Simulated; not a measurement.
# NaHF2, r2SCAN: a self-consistent calculation at fixed positions

Program: an electronic-structure code (development build), plane waves with its own PAW datasets. The cell matches entry 1010284 of the Crystallography Open Database, at 1.017 times its volume per atom.

## Input

Lengths are in Å, energies in eV and positions fractional. Keys for the starting density, mixing and convergence are left out.

```yaml
crystal:
  lattice:
    - [1.190007, -3.266842, 0.0]
    - [0.0, 1.850154, -2.943688]
    - [3.889132, 3.266842, 0.0]
  atoms:
    - { symbol: Na, position: [0.0, 0.0, 0.0] }
    - { symbol: H, position: [0.5, 0.5, 0.5] }
    - { symbol: F, position: [0.41, 0.59, 0.23] }
    - { symbol: F, position: [0.59, 0.41, 0.77] }
kpoints:
  mp_grid: { grid: [6, 6, 4], shift: [0.5, 0.5, 0.0] }
magnetization:
  spin_polarized: false
scf:
  occupations: { method: gaussian, width: 0.0211 }
  lower_state_search: "off"
hamiltonian:
  pseudopotentials: { kind: paw }
  xc: r2scan
basis:
  ecutwfc: 500
```

## Result

- Free energy: -3127.4746 eV per cell, -781.8686 eV per atom (its zero depends on the PAW datasets)
- Energy extrapolated to zero smearing: -3127.4746 eV per cell
- Valence electrons: 24
- k-points at the start of the run: 45
- Spin: not polarised

Electrons near each atom are the smooth valence density's integral over a sphere (radii in Å: Na 1.40, H 0.66, F 0.96). The spheres may overlap, only waves up to 11 Å⁻¹ are summed, and the values aren't ionic charges.

| Atom | Electrons |
|---|---|
| Na 1 | 8.45 |
| H 2 | 0.64 |
| F 3 | 6.75 |
| F 4 | 6.75 |

Long-wave Fourier components of the smooth valence density, as its integral over the cell times exp(-iG·r), in electrons:

| h k l | d, Å | Re | Im |
|---|---|---|---|
| 0 0 1 | 4.666 | 8.65 | 0.00 |
| 0 1 0 | 2.944 | -3.05 | 0.00 |
| 1 0 0 | 2.944 | -3.05 | 0.00 |
| 1 -1 -1 | 2.944 | -3.05 | 0.00 |
| 1 0 -1 | 2.766 | 11.4 | 0.00 |
| 1 -1 0 | 2.766 | 11.4 | 0.00 |
| 0 1 1 | 2.766 | 11.4 | 0.00 |
| 0 0 2 | 2.333 | -2.84 | 0.00 |
| 0 1 -1 | 2.282 | 0.36 | 0.00 |
| 1 0 1 | 2.282 | 0.36 | 0.00 |
| 1 -1 -2 | 2.282 | 0.36 | 0.00 |
| 1 0 -2 | 2.050 | 13.0 | 0.00 |
| 1 -1 1 | 2.050 | 13.0 | 0.00 |
| 0 1 2 | 2.050 | 13.0 | 0.00 |

This state isn't known to be the ground state.
